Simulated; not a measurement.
# I2H2O2, revPBE: a self-consistent calculation at fixed positions

Program: an electronic-structure code (development build), plane waves with its own PAW datasets. The cell is a known structure type with other elements put in, then strained and with its atoms displaced. It was generated, and needn't be a real material.

## Input

Lengths are in Å, energies in eV and positions fractional. Keys for the starting density, mixing and convergence are left out.

```yaml
crystal:
  lattice:
    - [3.647543, 0.009034, 0.030831]
    - [0.009034, 3.629663, -0.039095]
    - [0.070748, -0.089711, 8.355392]
  atoms:
    - { symbol: I, position: [0.212097, 0.206374, 0.63554] }
    - { symbol: I, position: [0.757192, 0.725123, 0.33373] }
    - { symbol: H, position: [0.259718, 0.287132, 0.237278] }
    - { symbol: H, position: [0.796109, 0.735236, 0.782907] }
    - { symbol: O, position: [0.792333, 0.267787, 0.973087] }
    - { symbol: O, position: [0.283295, 0.733027, 0.007696] }
kpoints:
  mp_grid: { grid: [5, 5, 2], shift: [0.5, 0.0, 0.0] }
magnetization:
  spin_polarized: false
scf:
  occupations: { method: fermi_dirac }
  lower_state_search: "off"
hamiltonian:
  pseudopotentials: { kind: paw }
  xc: revpbe
basis:
  ecutwfc: 420
```

## Result

- Free energy: -16193.2146 eV per cell, -2698.8691 eV per atom (its zero depends on the PAW datasets)
- Energy extrapolated to zero smearing: -16193.0854 eV per cell
- Valence electrons: 48
- k-points at the start of the run: 26
- Spin: not polarised

Electrons near each atom are the smooth valence density's integral over a sphere (radii in Å: I 1.40, H 0.66, O 0.95). The spheres may overlap, only waves up to 11 Å⁻¹ are summed, and the values aren't ionic charges.

| Atom | Electrons |
|---|---|
| I 1 | 14.87 |
| I 2 | 14.85 |
| H 3 | 0.40 |
| H 4 | 0.36 |
| O 5 | 5.10 |
| O 6 | 5.10 |

Long-wave Fourier components of the smooth valence density, as its integral over the cell times exp(-iG·r), in electrons:

| h k l | d, Å | Re | Im |
|---|---|---|---|
| 0 0 1 | 8.353 | -6.36 | -1.08 |
| 0 0 2 | 4.176 | 0.70 | -0.18 |
| 1 0 0 | 3.647 | 3.68 | 0.19 |
| 0 1 0 | 3.629 | 0.08 | 0.26 |
| 1 0 1 | 3.363 | 13.7 | 3.42 |
| 0 1 -1 | 3.355 | -19.3 | -2.10 |
| 1 0 -1 | 3.322 | -16.9 | -0.52 |
| 0 1 1 | 3.303 | 14.9 | 5.35 |
| 0 0 3 | 2.784 | 24.3 | 6.59 |
| 1 0 2 | 2.771 | -19.4 | -4.96 |
| 0 1 -2 | 2.769 | 15.2 | 0.78 |
| 1 0 -2 | 2.724 | 18.3 | -2.20 |
| 0 1 2 | 2.711 | -15.4 | -6.90 |
| 1 1 0 | 2.579 | -9.72 | -6.79 |

This state isn't known to be the ground state.
